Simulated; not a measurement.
# Au3In3Nd3, r2SCAN: a self-consistent calculation at fixed positions

Program: an electronic-structure code (development build), plane waves with its own PAW datasets. The cell is strained, with displaced atoms. It was generated, and needn't be a real material.

## Input

Lengths are in Å, energies in eV and positions fractional. Keys for the starting density, mixing and convergence are left out.

```yaml
crystal:
  lattice:
    - [3.800769, 6.819109, -0.225738]
    - [-4.05916, 6.968291, -0.505133]
    - [0.149271, -0.225443, 4.072016]
  atoms:
    - { symbol: Au, position: [0.993066, 0.026384, 0.467164] }
    - { symbol: Au, position: [0.352181, 0.33814, 0.045066] }
    - { symbol: Au, position: [0.638979, 0.650806, 0.954762] }
    - { symbol: In, position: [0.268592, 0.787785, 0.983664] }
    - { symbol: In, position: [0.754869, 0.011257, 0.081182] }
    - { symbol: In, position: [0.039103, 0.205996, 0.999569] }
    - { symbol: Nd, position: [0.563297, 0.448867, 0.500432] }
    - { symbol: Nd, position: [0.418332, 0.013945, 0.54293] }
    - { symbol: Nd, position: [0.021421, 0.580747, 0.508132] }
kpoints:
  mp_grid: { grid: [3, 3, 5], shift: [0.0, 0.0, 0.0] }
magnetization:
  spin_polarized: false
scf:
  occupations: { method: fermi_dirac, width: 0.0878 }
  lower_state_search: standard
hamiltonian:
  pseudopotentials: { kind: paw }
  xc: r2scan
basis:
  ecutwfc: 500
```

## Result

- Free energy: -78357.4983 eV per cell, -8706.3887 eV per atom (its zero depends on the PAW datasets)
- Energy extrapolated to zero smearing: -78357.0252 eV per cell
- Valence electrons: 138
- k-points at the start of the run: 23
- Spin: not polarised

Electrons near each atom are the smooth valence density's integral over a sphere (radii in Å: Au 1.40, In 1.40, Nd 1.40). The spheres may overlap, only waves up to 11 Å⁻¹ are summed, and the values aren't ionic charges.

| Atom | Electrons |
|---|---|
| Au 1 | 18.16 |
| Au 2 | 18.00 |
| Au 3 | 18.07 |
| In 4 | 11.70 |
| In 5 | 11.65 |
| In 6 | 11.65 |
| Nd 7 | 11.68 |
| Nd 8 | 11.54 |
| Nd 9 | 11.46 |

Long-wave Fourier components of the smooth valence density, as its integral over the cell times exp(-iG·r), in electrons:

| h k l | d, Å | Re | Im |
|---|---|---|---|
| 0 1 0 | 6.903 | 5.47 | -3.26 |
| 1 1 0 | 6.860 | 10.5 | -5.52 |
| 1 0 0 | 6.716 | -3.45 | -5.35 |
| 0 0 1 | 4.047 | 14.4 | -3.67 |
| 1 2 0 | 4.006 | 25.9 | -0.23 |
| 1 -1 0 | 3.921 | 28.7 | 5.23 |
| 2 1 0 | 3.897 | 16.6 | 2.10 |
| 0 1 -1 | 3.680 | -0.54 | 5.82 |
| 1 1 -1 | 3.660 | -18.8 | 0.12 |
| 1 0 1 | 3.478 | -14.7 | -6.92 |
| 1 0 -1 | 3.455 | -15.5 | 2.15 |
| 0 2 0 | 3.452 | 13.7 | -9.99 |
| 2 2 0 | 3.430 | -4.06 | -12.8 |
| 2 0 0 | 3.358 | 14.0 | -1.60 |

This state isn't known to be the ground state.
